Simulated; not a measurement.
# Sr6As5SbNa6, PBE: a self-consistent calculation at fixed positions

Program: an electronic-structure code (development build), plane waves with its own PAW datasets. The cell is a crystal's, with a point defect. It was generated, and needn't be a real material.

## Input

Lengths are in Å, energies in eV and positions fractional. Keys for the starting density, mixing and convergence are left out.

```yaml
crystal:
  lattice:
    - [3.936312, 6.826112, 0.071627]
    - [-3.946633, 6.832071, 0.028435]
    - [0.05059, 0.067666, 9.239722]
  atoms:
    - { symbol: Sr, position: [0.589231, 0.404046, 0.235748] }
    - { symbol: Sr, position: [0.588321, 0.410508, 0.775542] }
    - { symbol: Sr, position: [0.445478, 0.990924, 0.220554] }
    - { symbol: Sr, position: [0.384998, 0.022459, 0.72975] }
    - { symbol: Sr, position: [0.001567, 0.583205, 0.266187] }
    - { symbol: Sr, position: [0.035889, 0.564135, 0.715976] }
    - { symbol: As, position: [0.000623, 0.00834, 0.241946] }
    - { symbol: As, position: [0.972521, 0.012507, 0.729361] }
    - { symbol: As, position: [0.339293, 0.348789, 0.990585] }
    - { symbol: Sb, position: [0.314876, 0.344319, 0.502447] }
    - { symbol: As, position: [0.671386, 0.66336, 0.039416] }
    - { symbol: As, position: [0.654389, 0.68901, 0.488741] }
    - { symbol: Na, position: [0.213864, 0.769808, 0.970316] }
    - { symbol: Na, position: [0.247009, 0.740129, 0.470698] }
    - { symbol: Na, position: [0.805745, 0.990194, 0.992274] }
    - { symbol: Na, position: [0.792297, 0.969135, 0.48049] }
    - { symbol: Na, position: [0.996184, 0.266478, 0.021636] }
    - { symbol: Na, position: [0.005477, 0.219355, 0.480799] }
kpoints:
  mp_grid: { grid: [3, 3, 2], shift: [0.0, 0.0, 0.5] }
magnetization:
  spin_polarized: false
scf:
  occupations: { method: fermi_dirac, width: 0.0922 }
  lower_state_search: "off"
hamiltonian:
  pseudopotentials: { kind: paw }
  xc: pbe
basis:
  ecutwfc: 420
```

## Result

- Free energy: -60962.3289 eV per cell, -3386.7960 eV per atom (its zero depends on the PAW datasets)
- Energy extrapolated to zero smearing: -60962.3287 eV per cell
- Valence electrons: 204
- k-points at the start of the run: 9
- Spin: not polarised

Electrons near each atom are the smooth valence density's integral over a sphere (radii in Å: Sr 1.40, As 1.40, Sb 1.40, Na 1.40). The spheres may overlap, only waves up to 11 Å⁻¹ are summed, and the values aren't ionic charges.

| Atom | Electrons |
|---|---|
| Sr 1 | 8.06 |
| Sr 2 | 8.04 |
| Sr 3 | 8.06 |
| Sr 4 | 8.02 |
| Sr 5 | 8.07 |
| Sr 6 | 8.10 |
| As 7 | 14.07 |
| As 8 | 14.05 |
| As 9 | 14.05 |
| Sb 10 | 13.37 |
| As 11 | 14.07 |
| As 12 | 14.00 |
| Na 13 | 8.35 |
| Na 14 | 8.39 |
| Na 15 | 8.38 |
| Na 16 | 8.40 |
| Na 17 | 8.36 |
| Na 18 | 8.39 |

Long-wave Fourier components of the smooth valence density, as its integral over the cell times exp(-iG·r), in electrons:

| h k l | d, Å | Re | Im |
|---|---|---|---|
| 0 0 1 | 9.239 | -1.35 | -6.58 |
| 0 1 0 | 6.832 | 5.23 | 0.35 |
| 1 1 0 | 6.829 | 8.69 | 4.14 |
| 1 0 0 | 6.822 | 12.3 | -0.09 |
| 1 0 1 | 5.533 | 2.89 | 3.13 |
| 1 1 1 | 5.530 | -2.29 | 2.55 |
| 0 1 -1 | 5.499 | -8.13 | -5.04 |
| 0 1 1 | 5.487 | 1.90 | -3.82 |
| 1 1 -1 | 5.453 | 11.8 | -2.73 |
| 1 0 -1 | 5.444 | -10.7 | 2.00 |
| 0 0 2 | 4.619 | 28.8 | -4.45 |
| 1 2 0 | 3.945 | 41.0 | -1.22 |
| 1 -1 0 | 3.941 | 46.4 | 12.4 |
| 2 1 0 | 3.939 | 47.0 | 3.63 |

This state isn't known to be the ground state.
